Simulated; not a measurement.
# IrCe, a composed functional: a self-consistent calculation at fixed positions

Program: an electronic-structure code (development build), plane waves with its own PAW datasets. The cell is a known structure type with other elements put in, then strained and with its atoms displaced. It was generated, and needn't be a real material.

## Input

Lengths are in Å, energies in eV and positions fractional. Keys for the starting density, mixing and convergence are left out.

```yaml
crystal:
  lattice:
    - [3.496938, 0.020051, -0.007914]
    - [0.020051, 3.506601, 0.007874]
    - [-0.007914, 0.007874, 3.482847]
  atoms:
    - { symbol: Ir, position: [0.501504, 0.47184, 0.500645] }
    - { symbol: Ce, position: [0.985384, 0.975322, 0.987992] }
kpoints:
  mp_grid: { grid: [3, 3, 3], shift: [0, 0, 0] }
magnetization:
  spin_polarized: false
scf:
  occupations: { method: gaussian, width: 0.0655 }
hamiltonian:
  pseudopotentials: { kind: paw }
  xc: { exchange: pbe, correlation: pbe, exx: { coeff: 0.355 } }
basis:
  ecutwfc: 420
```

## Result

The hybrid ran on the mesh above. Its free energy and density were then corrected to a 5×5×5 mesh, by adding the change that a PBE run showed between the two meshes.

- Free energy: -18513.0103 eV per cell, -9256.5052 eV per atom (its zero depends on the PAW datasets)
- Valence electrons: 29
- k-points at the start of the run: 14
- Spin: not polarised

Electrons near each atom are the smooth valence density's integral over a sphere (radii in Å: Ir 1.40, Ce 1.40). The spheres may overlap, only waves up to 11 Å⁻¹ are summed, and the values aren't ionic charges.

| Atom | Electrons |
|---|---|
| Ir 1 | 16.00 |
| Ce 2 | 9.33 |

Long-wave Fourier components of the smooth valence density, as its integral over the cell times exp(-iG·r), in electrons:

| h k l | d, Å | Re | Im |
|---|---|---|---|
| 0 1 0 | 3.506 | -5.72 | -1.15 |
| 1 0 0 | 3.497 | -5.83 | 0.65 |
| 0 0 1 | 3.483 | -5.85 | 0.49 |
| 1 1 0 | 2.490 | 10.8 | 2.05 |
| 0 1 1 | 2.477 | 10.7 | 2.04 |
| 1 0 -1 | 2.473 | 10.8 | 0.00 |
| 0 1 -1 | 2.465 | 10.7 | 1.66 |
| 1 0 1 | 2.462 | 10.7 | 0.37 |
| 1 -1 0 | 2.462 | 10.6 | -1.64 |
| 1 1 -1 | 2.026 | -4.18 | -0.73 |
| 1 1 1 | 2.026 | -4.25 | -0.46 |
| 1 -1 -1 | 2.017 | -4.13 | 0.83 |
| 1 -1 1 | 2.004 | -4.08 | 1.08 |
| 0 2 0 | 1.753 | 4.52 | 1.65 |

This state isn't known to be the ground state.
